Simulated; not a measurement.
# Rb2Nb2O6, r2SCAN: a self-consistent calculation at fixed positions

Program: an electronic-structure code (development build), plane waves with its own PAW datasets. The cell is strained, with displaced atoms. It was generated, and needn't be a real material.

## Input

Lengths are in Å, energies in eV and positions fractional. Keys for the starting density, mixing and convergence are left out.

```yaml
crystal:
  lattice:
    - [8.290871, -0.107784, 0.150552]
    - [-0.053892, 4.005957, 0.02775]
    - [0.081031, 0.029871, 4.390336]
  atoms:
    - { symbol: Rb, position: [0.996099, 0.995694, 0.993706] }
    - { symbol: Rb, position: [0.501361, 0.997024, 0.011737] }
    - { symbol: Nb, position: [0.253528, 0.501138, 0.533598] }
    - { symbol: Nb, position: [0.749419, 0.5147, 0.534222] }
    - { symbol: O, position: [0.243838, 0.496005, 0.946527] }
    - { symbol: O, position: [0.745436, 0.49193, 0.952891] }
    - { symbol: O, position: [0.247126, 0.000227, 0.485521] }
    - { symbol: O, position: [0.747228, 0.997353, 0.472323] }
    - { symbol: O, position: [0.005293, 0.513098, 0.475891] }
    - { symbol: O, position: [0.498994, 0.510029, 0.458681] }
kpoints:
  mp_grid: { grid: [2, 5, 4], shift: [0.0, 0.5, 0.5] }
magnetization:
  spin_polarized: false
scf:
  occupations: { method: gaussian, width: 0.0224 }
  lower_state_search: "off"
hamiltonian:
  pseudopotentials: { kind: paw }
  xc: r2scan
basis:
  ecutwfc: 500
```

## Result

- Free energy: -19105.6757 eV per cell, -1910.5676 eV per atom (its zero depends on the PAW datasets)
- Energy extrapolated to zero smearing: -19105.6757 eV per cell
- Valence electrons: 80
- k-points at the start of the run: 20
- Spin: not polarised

Electrons near each atom are the smooth valence density's integral over a sphere (radii in Å: Rb 1.40, Nb 1.40, O 0.95). The spheres may overlap, only waves up to 11 Å⁻¹ are summed, and the values aren't ionic charges.

| Atom | Electrons |
|---|---|
| Rb 1 | 7.54 |
| Rb 2 | 7.54 |
| Nb 3 | 11.81 |
| Nb 4 | 11.67 |
| O 5 | 5.75 |
| O 6 | 5.73 |
| O 7 | 5.75 |
| O 8 | 5.75 |
| O 9 | 5.69 |
| O 10 | 5.71 |

Long-wave Fourier components of the smooth valence density, as the integral over the cell of the density times exp(-iG·r), in electrons:

| h k l | d, Å | Re | Im |
|---|---|---|---|
| 1 0 0 | 8.284 | -0.22 | 0.01 |
| 0 0 1 | 4.388 | -16.4 | 3.40 |
| 2 0 0 | 4.142 | -16.0 | -0.87 |
| 0 1 0 | 4.005 | -15.8 | 1.55 |
| 1 0 1 | 3.938 | 0.70 | 1.70 |
| 1 0 -1 | 3.820 | -0.41 | -0.62 |
| 1 -1 0 | 3.644 | 0.80 | 0.27 |
| 1 1 0 | 3.568 | -0.47 | 0.53 |
| 2 0 1 | 3.069 | 13.1 | -6.77 |
| 0 1 1 | 2.979 | 12.4 | -6.68 |
| 2 0 -1 | 2.958 | 12.4 | 6.32 |
| 0 1 -1 | 2.937 | 11.9 | 3.64 |
| 2 -1 0 | 2.918 | 11.8 | -0.03 |
| 2 1 0 | 2.841 | 11.3 | 0.84 |

This state isn't known to be the ground state.
